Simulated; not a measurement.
# CoSe4GeCu2, PBE: a self-consistent calculation at fixed positions

Program: an electronic-structure code (development build), plane waves with its own PAW datasets. The cell is a known structure type with other elements put in, then strained and with its atoms displaced. It was generated, and needn't be a real material.

## Input

Lengths are in Å, energies in eV and positions fractional. Keys for the starting density, mixing and convergence are left out.

```yaml
crystal:
  lattice:
    - [-0.124121, 5.802488, -0.025546]
    - [5.382004, -0.124121, -0.026298]
    - [2.655192, 2.864683, -5.621487]
  atoms:
    - { symbol: Co, position: [0.961547, 0.011768, 0.030333], spin: 3, spin_axis: [1.0, 0.0, 0.0] }
    - { symbol: Se, position: [0.375186, 0.381367, 0.730409] }
    - { symbol: Se, position: [0.64983, 0.172257, 0.210003] }
    - { symbol: Se, position: [0.860065, 0.895839, 0.763842] }
    - { symbol: Se, position: [0.135868, 0.588977, 0.265905] }
    - { symbol: Ge, position: [0.532834, 0.524343, 0.964867] }
    - { symbol: Cu, position: [0.727078, 0.327564, 0.467245], spin: 1, spin_axis: [-0.5, 0.86602, 0.0] }
    - { symbol: Cu, position: [0.251935, 0.74343, 0.458439], spin: 1, spin_axis: [-0.49999, -0.86603, 0.0] }
kpoints:
  mp_grid: { grid: [4, 4, 3], shift: [0.5, 0.0, 0.0] }
magnetization:
  noncollinear: true
  spin_orbit: false
scf:
  occupations: { method: gaussian, width: 0.0639 }
hamiltonian:
  pseudopotentials: { kind: paw }
  xc: pbe
basis:
  ecutwfc: 420
```

## Result

- Free energy: -44547.7016 eV per cell, -5568.4627 eV per atom (its zero depends on the PAW datasets)
- Energy extrapolated to zero smearing: -44547.6958 eV per cell
- Valence electrons: 133
- k-points at the start of the run: 24
- Spin: spinor wavefunctions
- Total spin moment of the cell: about (2.8, 0.0, 0.0) μB

Electrons near each atom are the smooth valence density's integral over a sphere (radii in Å: Co 1.39, Se 1.40, Ge 1.40, Cu 1.40). The spheres may overlap, only waves up to 11 Å⁻¹ are summed, and the values aren't ionic charges. The spin moments are the program's own, under a smooth weight round each atom that overlaps its neighbours', so an atom can show some of a neighbour's spin and they needn't add up to the total.

| Atom | Electrons | Spin moment (x, y, z), μB |
|---|---|---|
| Co 1 | 16.51 | 1.93, 0.00, 0.00 |
| Se 2 | 15.17 | 0.07, 0.00, 0.00 |
| Se 3 | 15.34 | 0.11, 0.00, 0.00 |
| Se 4 | 15.13 | 0.09, 0.00, 0.00 |
| Se 5 | 15.36 | 0.06, 0.00, 0.00 |
| Ge 6 | 13.17 | 0.02, 0.00, 0.00 |
| Cu 7 | 18.79 | 0.09, 0.00, 0.00 |
| Cu 8 | 18.67 | 0.08, 0.00, 0.00 |

Long-wave Fourier components of the smooth valence density, as its integral over the cell times exp(-iG·r), in electrons:

| h k l | d, Å | Re | Im |
|---|---|---|---|
| 0 0 1 | 5.595 | -5.26 | -7.93 |
| 1 0 1 | 5.168 | 3.34 | 4.97 |
| 1 0 0 | 5.128 | 0.30 | 7.51 |
| 0 1 1 | 4.866 | 13.8 | -0.31 |
| 0 1 0 | 4.829 | -9.71 | -3.05 |
| 1 -1 0 | 4.033 | -4.58 | 0.35 |
| 1 1 1 | 3.858 | -6.74 | -5.46 |
| 1 -1 -1 | 3.273 | 48.2 | -39.8 |
| 1 -1 1 | 3.270 | 44.3 | 61.5 |
| 1 1 2 | 3.196 | 50.2 | -37.8 |
| 1 1 0 | 3.157 | 54.8 | 37.7 |
| 1 0 2 | 3.150 | 4.49 | 2.98 |
| 1 0 -1 | 3.124 | 5.45 | 15.4 |
| 0 1 2 | 3.079 | -11.9 | -8.03 |

This state isn't known to be the ground state.
